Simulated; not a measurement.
# Ag2Bi2Ba2, r2SCAN: a self-consistent calculation at fixed positions

Program: an electronic-structure code (development build), plane waves with its own PAW datasets. The cell is a known structure type with other elements put in, then strained and with its atoms displaced. It was generated, and needn't be a real material.

## Input

Lengths are in Å, energies in eV and positions fractional. Keys for the starting density, mixing and convergence are left out.

```yaml
crystal:
  lattice:
    - [4.717793, 0.005489, 0.005299]
    - [-2.354143, 4.072831, -0.003043]
    - [0.010583, -0.000907, 9.424674]
  atoms:
    - { symbol: Ag, position: [0.354702, 0.691653, 0.724] }
    - { symbol: Ag, position: [0.582326, 0.255511, 0.277102] }
    - { symbol: Bi, position: [0.356813, 0.661985, 0.257246] }
    - { symbol: Bi, position: [0.674617, 0.319548, 0.769898] }
    - { symbol: Ba, position: [0.003545, 0.97318, 0.02116] }
    - { symbol: Ba, position: [0.995455, 0.95485, 0.496674] }
kpoints:
  mp_grid: { grid: [5, 5, 2], shift: [0.0, 0.5, 0.0] }
magnetization:
  spin_polarized: false
scf:
  occupations: { method: fermi_dirac }
  lower_state_search: "off"
hamiltonian:
  pseudopotentials: { kind: paw }
  xc: r2scan
basis:
  ecutwfc: 500
```

## Result

- Free energy: -51962.2825 eV per cell, -8660.3804 eV per atom (its zero depends on the PAW datasets)
- Energy extrapolated to zero smearing: -51962.2677 eV per cell
- Valence electrons: 88
- k-points at the start of the run: 26
- Spin: not polarised

Electrons near each atom are the smooth valence density's integral over a sphere (radii in Å: Ag 1.40, Bi 1.40, Ba 1.40). The spheres may overlap, only waves up to 11 Å⁻¹ are summed, and the values aren't ionic charges.

| Atom | Electrons |
|---|---|
| Ag 1 | 18.20 |
| Ag 2 | 18.34 |
| Bi 3 | 13.21 |
| Bi 4 | 13.07 |
| Ba 5 | 7.37 |
| Ba 6 | 7.39 |

Long-wave Fourier components of the smooth valence density, as the integral over the cell of the density times exp(-iG·r), in electrons:

| h k l | d, Å | Re | Im |
|---|---|---|---|
| 0 0 1 | 9.425 | -5.01 | -1.37 |
| 0 0 2 | 4.712 | -40.5 | 2.70 |
| 1 0 0 | 4.087 | -23.0 | -3.35 |
| 1 -1 0 | 4.079 | -14.5 | -1.22 |
| 0 1 0 | 4.076 | -5.54 | 0.84 |
| 1 0 1 | 3.752 | 5.20 | 6.44 |
| 1 0 -1 | 3.747 | 1.26 | -2.71 |
| 1 -1 1 | 3.746 | -6.28 | -5.08 |
| 0 1 -1 | 3.741 | 11.0 | 2.51 |
| 1 -1 -1 | 3.741 | 9.83 | 3.23 |
| 0 1 1 | 3.740 | -9.59 | -6.09 |
| 0 0 3 | 3.142 | 10.4 | -1.29 |
| 1 0 2 | 3.091 | 27.1 | -0.36 |
| 1 -1 2 | 3.087 | 34.6 | -4.76 |

This state isn't known to be the ground state.
